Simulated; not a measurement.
# NaCl, PBE: a self-consistent calculation at fixed positions

Program: an electronic-structure code (development build), plane waves with its own PAW datasets. The cell is a known structure type with other elements put in, then strained and with its atoms displaced. It was generated, and needn't be a real material.

## Input

Lengths are in Å, energies in eV and positions fractional. Keys for the starting density, mixing and convergence are left out.

```yaml
crystal:
  lattice:
    - [0.000416, 2.699983, 2.658401]
    - [2.684831, -0.009246, 2.668063]
    - [2.652928, 2.677741, 0.022658]
  atoms:
    - { symbol: Na, position: [0.944514, 0.982264, 0.022892] }
    - { symbol: Cl, position: [0.549569, 0.451228, 0.541625] }
kpoints:
  mp_grid: { grid: [6, 6, 6], shift: [0.0, 0.5, 0.5] }
magnetization:
  spin_polarized: false
scf:
  occupations: { method: fermi_dirac, width: 0.0115 }
  lower_state_search: "off"
hamiltonian:
  pseudopotentials: { kind: paw }
  xc: pbe
basis:
  ecutwfc: 420
```

## Result

- Free energy: -2569.1815 eV per cell, -1284.5907 eV per atom (its zero depends on the PAW datasets)
- Energy extrapolated to zero smearing: -2569.1815 eV per cell
- Valence electrons: 16
- k-points at the start of the run: 108
- Spin: not polarised

Electrons near each atom are the smooth valence density's integral over a sphere (radii in Å: Na 1.40, Cl 1.28). The spheres may overlap, only waves up to 11 Å⁻¹ are summed, and the values aren't ionic charges.

| Atom | Electrons |
|---|---|
| Na 1 | 8.50 |
| Cl 2 | 6.32 |

Long-wave Fourier components of the smooth valence density, as its integral over the cell times exp(-iG·r), in electrons:

| h k l | d, Å | Re | Im |
|---|---|---|---|
| 0 1 0 | 3.104 | 3.13 | -0.39 |
| 1 1 1 | 3.090 | 2.81 | 3.10 |
| 1 0 0 | 3.089 | 2.79 | 3.47 |
| 0 0 1 | 3.055 | 3.10 | -0.01 |
| 1 0 1 | 2.693 | 8.74 | -0.34 |
| 0 1 1 | 2.668 | 9.28 | -0.07 |
| 1 1 0 | 2.652 | 8.57 | 2.78 |
| 1 -1 0 | 1.907 | 5.92 | 0.54 |
| 2 1 1 | 1.894 | 4.94 | 2.53 |
| 1 2 1 | 1.893 | 5.75 | 2.15 |
| 0 1 -1 | 1.885 | 5.83 | 1.87 |
| 1 1 2 | 1.885 | 5.94 | 0.32 |
| 1 0 -1 | 1.870 | 5.50 | 2.33 |
| 2 0 1 | 1.626 | 3.46 | 2.69 |

This state isn't known to be the ground state.
